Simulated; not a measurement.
# Cr2Cu4O8, PBE +U: a self-consistent calculation at fixed positions

Program: an electronic-structure code (development build), plane waves with its own PAW datasets. The cell is a known structure type with other elements put in, at an estimated volume. It was generated, and needn't be a real material.

## Input

Lengths are in Å, energies in eV and positions fractional. Keys for the starting density, mixing and convergence are left out.

```yaml
crystal:
  lattice:
    - [0.0, 4.15257205, 4.15257205]
    - [4.15257205, 0.0, 4.15257205]
    - [4.15257205, 4.15257205, 0.0]
  atoms:
    - { symbol: Cr, position: [0.125, 0.125, 0.125] }
    - { symbol: Cr, position: [0.875, 0.875, 0.875] }
    - { symbol: Cu, position: [0.5, 0.5, 0.5] }
    - { symbol: Cu, position: [0.0, 0.5, 0.5] }
    - { symbol: Cu, position: [0.5, 0.5, 0.0] }
    - { symbol: Cu, position: [0.5, 0.0, 0.5] }
    - { symbol: O, position: [0.2622, 0.2622, 0.2622] }
    - { symbol: O, position: [0.2866, 0.7378, 0.7378] }
    - { symbol: O, position: [0.2622, 0.2622, 0.7134] }
    - { symbol: O, position: [0.7378, 0.2866, 0.7378] }
    - { symbol: O, position: [0.7134, 0.2622, 0.2622] }
    - { symbol: O, position: [0.7378, 0.7378, 0.7378] }
    - { symbol: O, position: [0.2622, 0.7134, 0.2622] }
    - { symbol: O, position: [0.7378, 0.7378, 0.2866] }
kpoints:
  mp_grid: { grid: [4, 4, 4], shift: [0.0, 0.0, 0.0] }
magnetization:
  spin_polarized: true
scf:
  occupations: { method: fermi_dirac }
hamiltonian:
  pseudopotentials: { kind: paw }
  xc: pbe
  hubbard:
    projectors: all-electron-ortho-atomic
    sites:
      - { species: Cr, l: d, u_eff: 2.27 }
      - { species: Cu, l: d, u_eff: 5.62 }
basis:
  ecutwfc: 420
```

## Result

- Free energy: -37778.6753 eV per cell, -2698.4768 eV per atom (its zero depends on the PAW datasets)
- Energy extrapolated to zero smearing: -37778.5986 eV per cell
- Valence electrons: 152
- k-points at the start of the run: 8
- Spin: collinear
- Total spin moment of the cell: about 0.0 μB

Electrons near each atom are the smooth valence density's integral over a sphere (radii in Å: Cr 1.40, Cu 1.40, O 0.95). The spheres may overlap, only waves up to 11 Å⁻¹ are summed, and the values aren't ionic charges. The spin moments are the program's own, from other spheres that don't overlap.

| Atom | Electrons | Spin moment, μB |
|---|---|---|
| Cr 1 | 13.45 | 2.42 |
| Cr 2 | 13.45 | 2.42 |
| Cu 3 | 19.44 | -0.69 |
| Cu 4 | 19.44 | -0.69 |
| Cu 5 | 19.44 | -0.69 |
| Cu 6 | 19.44 | -0.69 |
| O 7 | 5.66 | -0.39 |
| O 8 | 5.66 | -0.39 |
| O 9 | 5.66 | -0.39 |
| O 10 | 5.66 | -0.39 |
| O 11 | 5.66 | -0.39 |
| O 12 | 5.66 | -0.39 |
| O 13 | 5.66 | -0.39 |
| O 14 | 5.66 | -0.39 |

Long-wave Fourier components of the smooth valence density, as its integral over the cell times exp(-iG·r), in electrons:

| h k l | d, Å | Re | Im |
|---|---|---|---|
| 0 0 1 | 4.795 | -22.2 | 0.00 |
| 0 1 0 | 4.795 | -22.2 | 0.00 |
| 1 0 0 | 4.795 | -22.2 | 0.00 |
| 1 1 1 | 4.795 | 22.2 | 0.00 |
| 0 1 -1 | 2.936 | 19.0 | 0.00 |
| 1 0 -1 | 2.936 | 19.0 | 0.00 |
| 1 1 2 | 2.936 | -19.0 | 0.00 |
| 1 2 1 | 2.936 | -19.0 | 0.00 |
| 1 -1 0 | 2.936 | 19.0 | 0.00 |
| 2 1 1 | 2.936 | -19.0 | 0.00 |
| 0 1 2 | 2.504 | -36.9 | 0.00 |
| 0 2 1 | 2.504 | -36.9 | 0.00 |
| 1 0 2 | 2.504 | -36.9 | 0.00 |
| 1 1 -1 | 2.504 | 36.9 | 0.00 |

This state isn't known to be the ground state.
